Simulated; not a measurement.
# Se6B4, ωPBEh: a self-consistent calculation at fixed positions

Program: an electronic-structure code (development build), plane waves with its own PAW datasets. The cell is a known structure type with other elements put in, at an estimated volume. It was generated, and needn't be a real material.

## Input

Lengths are in Å, energies in eV and positions fractional. Keys for the starting density, mixing and convergence are left out.

```yaml
crystal:
  lattice:
    - [0.0, 6.414373, 0.0]
    - [5.566113, -3.207186, 0.0]
    - [3.603696, 0.0, -5.973926]
  atoms:
    - { symbol: Se, position: [0.75, 0.3334, 0.0] }
    - { symbol: Se, position: [0.5834, 0.3334, 0.5] }
    - { symbol: Se, position: [0.0833, 0.0, 0.0] }
    - { symbol: Se, position: [0.9167, 0.0, 0.5] }
    - { symbol: Se, position: [0.4166, 0.6666, 0.0] }
    - { symbol: Se, position: [0.25, 0.6666, 0.5] }
    - { symbol: B, position: [0.4583, 0.0832, 0.875] }
    - { symbol: B, position: [0.6249, 0.0832, 0.375] }
    - { symbol: B, position: [0.125, 0.4166, 0.875] }
    - { symbol: B, position: [0.2916, 0.4166, 0.375] }
kpoints:
  mp_grid: { grid: [2, 2, 2], shift: [0, 0, 0] }
magnetization:
  spin_polarized: false
scf:
  occupations: { method: fermi_dirac }
hamiltonian:
  pseudopotentials: { kind: paw }
  xc: wpbeh
basis:
  ecutwfc: 420
```

## Result

The hybrid ran on the mesh above. Its free energy and density were then corrected to a 4×4×3 mesh, by adding the change that a PBE run showed between the two meshes.

- Free energy: -33443.2714 eV per cell, -3344.3271 eV per atom (its zero depends on the PAW datasets)
- Valence electrons: 108
- k-points at the start of the run: 6
- Spin: not polarised

Electrons near each atom are the smooth valence density's integral over a sphere (radii in Å: Se 1.40, B 1.15). The spheres may overlap, only waves up to 11 Å⁻¹ are summed, and the values aren't ionic charges.

| Atom | Electrons |
|---|---|
| Se 1 | 15.00 |
| Se 2 | 15.00 |
| Se 3 | 14.93 |
| Se 4 | 14.93 |
| Se 5 | 14.99 |
| Se 6 | 14.99 |
| B 7 | 2.41 |
| B 8 | 2.41 |
| B 9 | 2.41 |
| B 10 | 2.41 |

Long-wave Fourier components of the smooth valence density, as its integral over the cell times exp(-iG·r), in electrons:

| h k l | d, Å | Re | Im |
|---|---|---|---|
| 1 0 0 | 5.322 | -2.36 | -2.68 |
| 1 -1 0 | 5.322 | -2.36 | 2.68 |
| 0 1 0 | 4.766 | 0.32 | -4.04 |
| 1 0 1 | 4.704 | 1.93 | -0.18 |
| 1 -1 -1 | 4.704 | -1.93 | -0.18 |
| 1 0 -1 | 3.503 | 0.00 | -1.53 |
| 1 -1 1 | 3.503 | 0.00 | -1.53 |
| 0 1 2 | 3.460 | 2.81 | -0.05 |
| 1 1 1 | 3.212 | -0.02 | -36.8 |
| 1 -2 -1 | 3.212 | 0.02 | -36.8 |
| 2 -1 0 | 3.207 | 36.7 | 0.00 |
| 1 0 2 | 3.000 | 1.27 | -1.36 |
| 1 -1 -2 | 3.000 | 1.27 | 1.36 |
| 0 0 2 | 2.987 | 64.8 | 5.12 |

This state isn't known to be the ground state.
